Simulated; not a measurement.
# CeFe5, PBE: a self-consistent calculation at fixed positions

Program: an electronic-structure code (development build), plane waves with its own PAW datasets. The cell matches entry 1524975 of the Crystallography Open Database, at 0.962 times its volume per atom.

## Input

Lengths are in Å, energies in eV and positions fractional. Keys for the starting density, mixing and convergence are left out.

```yaml
crystal:
  lattice:
    - [4.797391, 0.0, 0.0]
    - [-2.3986955, 4.15465906, 0.0]
    - [0.0, 0.0, 3.94846996]
  atoms:
    - { symbol: Ce, position: [0.0, 0.0, 0.0] }
    - { symbol: Fe, position: [0.3333, 0.6667, 0.0] }
    - { symbol: Fe, position: [0.6666, 0.3333, 0.0] }
    - { symbol: Fe, position: [0.5, 0.0, 0.5] }
    - { symbol: Fe, position: [0.5, 0.5, 0.5] }
    - { symbol: Fe, position: [0.0, 0.5, 0.5] }
kpoints:
  mp_grid: { grid: [4, 4, 5], shift: [0.0, 0.0, 0.0] }
magnetization:
  spin_polarized: true
scf:
  occupations: { method: cold, width: 0.0143 }
hamiltonian:
  pseudopotentials: { kind: paw }
  xc: pbe
basis:
  ecutwfc: 420
```

## Result

- Free energy: -28977.7020 eV per cell, -4829.6170 eV per atom (its zero depends on the PAW datasets)
- Energy extrapolated to zero smearing: -28977.7018 eV per cell
- Valence electrons: 92
- k-points at the start of the run: 21
- Spin: collinear
- Total spin moment of the cell: about 7.9 μB

Electrons near each atom are the smooth valence density's integral over a sphere (radii in Å: Ce 1.40, Fe 1.40). The spheres may overlap, only waves up to 11 Å⁻¹ are summed, and the values aren't ionic charges. The spin moments are the program's own, from other spheres that don't overlap.

| Atom | Electrons | Spin moment, μB |
|---|---|---|
| Ce 1 | 9.63 | -0.25 |
| Fe 2 | 16.22 | 1.78 |
| Fe 3 | 16.22 | 1.78 |
| Fe 4 | 16.23 | 1.62 |
| Fe 5 | 16.23 | 1.62 |
| Fe 6 | 16.23 | 1.62 |

Long-wave Fourier components of the smooth valence density, as its integral over the cell times exp(-iG·r), in electrons:

| h k l | d, Å | Re | Im |
|---|---|---|---|
| 1 0 0 | 4.155 | -19.5 | 0.00 |
| 1 -1 0 | 4.155 | -19.5 | 0.00 |
| 0 1 0 | 4.155 | -19.5 | 0.00 |
| 0 0 1 | 3.949 | -6.32 | 0.00 |
| 1 0 1 | 2.862 | 4.19 | 0.00 |
| 1 0 -1 | 2.862 | 4.19 | 0.00 |
| 1 -1 1 | 2.862 | 4.19 | 0.00 |
| 1 -1 -1 | 2.862 | 4.19 | 0.00 |
| 0 1 1 | 2.862 | 4.19 | 0.00 |
| 0 1 -1 | 2.862 | 4.19 | 0.00 |
| 2 -1 0 | 2.399 | 12.6 | 0.01 |
| 1 1 0 | 2.399 | 12.6 | 0.01 |
| 1 -2 0 | 2.399 | 12.6 | 0.01 |
| 2 0 0 | 2.077 | 19.0 | -0.01 |

This state isn't known to be the ground state. An open f shell has many self-consistent states, and a run often ends in a higher one.
